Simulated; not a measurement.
# Tl4Gd2O8, r2SCAN: a self-consistent calculation at fixed positions

Program: an electronic-structure code (development build), plane waves with its own PAW datasets. The cell is a known structure type with other elements put in, then strained and with its atoms displaced. It was generated, and needn't be a real material.

## Input

Lengths are in Å, energies in eV and positions fractional. Keys for the starting density, mixing and convergence are left out.

```yaml
crystal:
  lattice:
    - [3.406417, -0.048643, -0.021961]
    - [1.783819, -5.958031, -0.000687]
    - [0.069202, 0.019573, -10.770693]
  atoms:
    - { symbol: Tl, position: [0.378681, 0.23631, 0.929214] }
    - { symbol: Tl, position: [0.610739, 0.731641, 0.442034] }
    - { symbol: Tl, position: [0.634195, 0.747564, 0.072339] }
    - { symbol: Tl, position: [0.338997, 0.269321, 0.563625] }
    - { symbol: Gd, position: [0.097112, 0.794526, 0.747253] }
    - { symbol: Gd, position: [0.91558, 0.212651, 0.252968] }
    - { symbol: O, position: [0.297849, 0.433674, 0.359291] }
    - { symbol: O, position: [0.688361, 0.589311, 0.864062] }
    - { symbol: O, position: [0.737396, 0.562918, 0.625188] }
    - { symbol: O, position: [0.240779, 0.418012, 0.125038] }
    - { symbol: O, position: [0.951616, 0.004385, 0.997698] }
    - { symbol: O, position: [0.002761, 0.979542, 0.498991] }
    - { symbol: O, position: [0.406572, 0.09538, 0.750718] }
    - { symbol: O, position: [0.547823, 0.908419, 0.246885] }
kpoints:
  mp_grid: { grid: [6, 3, 2], shift: [0.0, 0.5, 0.0] }
magnetization:
  spin_polarized: false
scf:
  occupations: { method: fermi_dirac }
  lower_state_search: standard
hamiltonian:
  pseudopotentials: { kind: paw }
  xc: r2scan
basis:
  ecutwfc: 500
```

## Result

- Free energy: -69059.7768 eV per cell, -4932.8412 eV per atom (its zero depends on the PAW datasets)
- Energy extrapolated to zero smearing: -69059.5599 eV per cell
- Valence electrons: 136
- k-points at the start of the run: 20
- Spin: not polarised

Electrons near each atom are the smooth valence density's integral over a sphere (radii in Å: Tl 1.40, Gd 1.40, O 0.95). The spheres may overlap, only waves up to 11 Å⁻¹ are summed, and the values aren't ionic charges.

| Atom | Electrons |
|---|---|
| Tl 1 | 11.26 |
| Tl 2 | 11.20 |
| Tl 3 | 11.20 |
| Tl 4 | 11.17 |
| Gd 5 | 15.73 |
| Gd 6 | 15.74 |
| O 7 | 5.56 |
| O 8 | 5.54 |
| O 9 | 5.59 |
| O 10 | 5.55 |
| O 11 | 5.61 |
| O 12 | 5.56 |
| O 13 | 5.66 |
| O 14 | 5.63 |

Long-wave Fourier components of the smooth valence density, as its integral over the cell times exp(-iG·r), in electrons:

| h k l | d, Å | Re | Im |
|---|---|---|---|
| 0 0 1 | 10.770 | -0.98 | 0.23 |
| 0 1 0 | 5.932 | 6.42 | 0.44 |
| 0 0 2 | 5.385 | -3.52 | -0.68 |
| 0 1 -1 | 5.204 | 16.1 | -2.15 |
| 0 1 1 | 5.188 | -9.73 | 0.14 |
| 0 1 -2 | 3.995 | -5.80 | -0.01 |
| 0 1 2 | 3.980 | -3.06 | 2.20 |
| 0 0 3 | 3.590 | -1.96 | 0.81 |
| 1 1 0 | 3.298 | -10.1 | -2.59 |
| 1 0 0 | 3.249 | -3.68 | -1.90 |
| 1 1 1 | 3.163 | -13.6 | 2.59 |
| 1 1 -1 | 3.143 | 8.94 | 1.45 |
| 1 0 1 | 3.122 | 10.1 | 2.00 |
| 1 0 -1 | 3.099 | -11.5 | 2.41 |

This state isn't known to be the ground state.
